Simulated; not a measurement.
# CH4, r2SCAN: a self-consistent calculation at fixed positions

Program: an electronic-structure code (development build), plane waves with its own PAW datasets. The system is an isolated atom, molecule or cluster in a periodic box.

## Input

Lengths are in Å, energies in eV and positions fractional. Keys for the starting density, mixing and convergence are left out.

```yaml
crystal:
  lattice:
    - [10.527049, 0.0, 0.0]
    - [0.0, 10.629633, 0.0]
    - [0.0, 0.0, 10.811052]
  atoms:
    - { symbol: C, position: [0.514146972, 0.480954627, 0.509411809] }
    - { symbol: H, position: [0.573086597, 0.451538671, 0.58430146] }
    - { symbol: H, position: [0.479103824, 0.57720661, 0.536177222] }
    - { symbol: H, position: [0.426913403, 0.42279339, 0.500229304] }
    - { symbol: H, position: [0.560638754, 0.494862017, 0.41569854] }
kpoints:
  mp_grid: { grid: [1, 1, 1], shift: [0.0, 0.0, 0.0] }
magnetization:
  spin_polarized: false
scf:
  occupations: { method: fermi_dirac }
  lower_state_search: "off"
hamiltonian:
  pseudopotentials: { kind: paw }
  xc: r2scan
basis:
  ecutwfc: 500
```

## Result

- Free energy: -316.5572 eV per cell, -63.3114 eV per atom (its zero depends on the PAW datasets)
- Energy extrapolated to zero smearing: -316.5572 eV per cell
- Valence electrons: 8
- k-points at the start of the run: 1
- Spin: not polarised

Electrons near each atom are the smooth valence density's integral over a sphere (radii in Å: C 1.06, H 0.66). The spheres may overlap, only waves up to 11 Å⁻¹ are summed, and the values aren't ionic charges.

| Atom | Electrons |
|---|---|
| C 1 | 4.52 |
| H 2 | 0.90 |
| H 3 | 0.84 |
| H 4 | 0.85 |
| H 5 | 0.82 |

Long-wave Fourier components of the smooth valence density, as its integral over the cell times exp(-iG·r), in electrons:

| h k l | d, Å | Re | Im |
|---|---|---|---|
| 0 0 1 | 10.811 | -7.43 | 0.44 |
| 0 1 0 | 10.630 | -7.40 | -0.78 |
| 1 0 0 | 10.527 | -7.41 | 0.57 |
| 0 1 1 | 7.580 | 6.92 | 0.34 |
| 0 1 -1 | 7.580 | 6.82 | 1.11 |
| 1 0 1 | 7.542 | 6.86 | -0.88 |
| 1 0 -1 | 7.542 | 6.91 | -0.06 |
| 1 1 0 | 7.480 | 6.90 | 0.10 |
| 1 -1 0 | 7.480 | 6.81 | -1.27 |
| 1 1 1 | 6.151 | -6.42 | 0.26 |
| 1 1 -1 | 6.151 | -6.38 | -0.57 |
| 1 -1 1 | 6.151 | -6.30 | 1.41 |
| 1 -1 -1 | 6.151 | -6.40 | 0.82 |
| 0 0 2 | 5.405 | 5.94 | -0.78 |

This state isn't known to be the ground state.
